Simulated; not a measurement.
# Co2NiSmB2, r2SCAN: a self-consistent calculation at fixed positions

Program: an electronic-structure code (development build), plane waves with its own PAW datasets. The cell is a crystal's, with a point defect. It was generated, and needn't be a real material.

## Input

Lengths are in Å, energies in eV and positions fractional. Keys for the starting density, mixing and convergence are left out.

```yaml
crystal:
  lattice:
    - [5.143045, 0.004449, -0.027685]
    - [-2.567669, 4.598264, 0.049355]
    - [-0.016226, 0.024034, 3.076197]
  atoms:
    - { symbol: Co, position: [0.478006, 0.995064, 0.449324] }
    - { symbol: Co, position: [0.486205, 0.497704, 0.467095] }
    - { symbol: Ni, position: [0.002563, 0.548565, 0.51026] }
    - { symbol: Sm, position: [0.009372, 0.999843, 0.025027] }
    - { symbol: B, position: [0.32107, 0.613229, 0.019655] }
    - { symbol: B, position: [0.681428, 0.311162, 0.000644] }
kpoints:
  mp_grid: { grid: [4, 4, 6], shift: [0.5, 0.5, 0.0] }
magnetization:
  spin_polarized: false
scf:
  occupations: { method: fermi_dirac }
  lower_state_search: standard
hamiltonian:
  pseudopotentials: { kind: paw }
  xc: r2scan
basis:
  ecutwfc: 500
```

## Result

- Free energy: -24675.5487 eV per cell, -4112.5914 eV per atom (its zero depends on the PAW datasets)
- Energy extrapolated to zero smearing: -24675.4290 eV per cell
- Valence electrons: 74
- k-points at the start of the run: 48
- Spin: not polarised

Electrons near each atom are the smooth valence density's integral over a sphere (radii in Å: Co 1.39, Ni 1.38, Sm 1.40, B 1.15). The spheres may overlap, only waves up to 11 Å⁻¹ are summed, and the values aren't ionic charges.

| Atom | Electrons |
|---|---|
| Co 1 | 17.02 |
| Co 2 | 17.21 |
| Ni 3 | 18.11 |
| Sm 4 | 13.88 |
| B 5 | 2.97 |
| B 6 | 2.79 |

Long-wave Fourier components of the smooth valence density, as its integral over the cell times exp(-iG·r), in electrons:

| h k l | d, Å | Re | Im |
|---|---|---|---|
| 0 1 0 | 4.600 | -5.64 | 4.43 |
| 1 0 0 | 4.493 | -3.64 | -4.27 |
| 1 -1 0 | 4.486 | -5.30 | -5.21 |
| 0 0 1 | 3.076 | -26.8 | -7.40 |
| 1 1 0 | 2.636 | -2.54 | 3.32 |
| 1 -2 0 | 2.632 | -3.63 | 3.98 |
| 0 1 1 | 2.575 | 18.3 | -7.28 |
| 2 -1 0 | 2.571 | -3.18 | -3.89 |
| 1 -1 -1 | 2.557 | 17.7 | 4.38 |
| 1 0 -1 | 2.540 | 16.7 | -3.44 |
| 0 1 -1 | 2.539 | 18.3 | -1.15 |
| 1 0 1 | 2.536 | 14.9 | 7.99 |
| 1 -1 1 | 2.517 | 17.7 | 3.07 |
| 0 2 0 | 2.300 | 36.8 | -5.99 |

This state isn't known to be the ground state.
